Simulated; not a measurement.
# SnAuLa, a composed functional: a self-consistent calculation at fixed positions

Program: an electronic-structure code (development build), plane waves with its own PAW datasets. The cell is a known structure type with other elements put in, then strained and with its atoms displaced. It was generated, and needn't be a real material.

## Input

Lengths are in Å, energies in eV and positions fractional. Keys for the starting density, mixing and convergence are left out.

```yaml
crystal:
  lattice:
    - [0.089611, 3.553719, 3.59175]
    - [3.325202, 0.148856, 3.532504]
    - [3.440315, 3.609587, 0.033743]
  atoms:
    - { symbol: Sn, position: [0.026202, 0.013072, 0.973268] }
    - { symbol: Au, position: [0.729536, 0.771264, 0.721857] }
    - { symbol: La, position: [0.446792, 0.523475, 0.495785] }
kpoints:
  mp_grid: { grid: [5, 5, 5], shift: [0.0, 0.0, 0.0] }
magnetization:
  spin_polarized: false
scf:
  occupations: { method: fermi_dirac }
  lower_state_search: "off"
hamiltonian:
  pseudopotentials: { kind: paw }
  xc:
    exchange: { pbe: { weight: 1.0, kappa: 0.729, mu: 0.2166 } }
    correlation: lda
basis:
  ecutwfc: 420
```

## Result

- Free energy: -25624.1221 eV per cell, -8541.3740 eV per atom (its zero depends on the PAW datasets)
- Energy extrapolated to zero smearing: -25624.1152 eV per cell
- Valence electrons: 44
- k-points at the start of the run: 63
- Spin: not polarised

Electrons near each atom are the smooth valence density's integral over a sphere (radii in Å: Sn 1.40, Au 1.40, La 1.40). The spheres may overlap, only waves up to 11 Å⁻¹ are summed, and the values aren't ionic charges.

| Atom | Electrons |
|---|---|
| Sn 1 | 12.35 |
| Au 2 | 18.03 |
| La 3 | 8.31 |

Long-wave Fourier components of the smooth valence density, as the integral over the cell of the density times exp(-iG·r), in electrons:

| h k l | d, Å | Re | Im |
|---|---|---|---|
| 1 1 1 | 4.099 | 6.69 | -16.5 |
| 0 0 1 | 4.051 | 1.43 | 15.8 |
| 1 0 0 | 3.955 | 2.55 | 10.6 |
| 0 1 0 | 3.869 | 6.07 | 14.1 |
| 1 1 0 | 3.544 | 0.78 | -1.22 |
| 1 0 1 | 3.502 | 1.39 | -2.16 |
| 0 1 1 | 3.333 | 0.80 | -0.34 |
| 2 1 1 | 2.525 | 18.5 | 2.73 |
| 1 1 2 | 2.490 | 18.5 | 4.56 |
| 0 1 -1 | 2.458 | 18.2 | -5.04 |
| 1 0 -1 | 2.439 | 18.1 | -1.83 |
| 1 2 1 | 2.418 | 18.3 | -0.53 |
| 1 -1 0 | 2.345 | 17.0 | 2.89 |
| 2 1 2 | 2.155 | 0.50 | 5.50 |

This state isn't known to be the ground state.
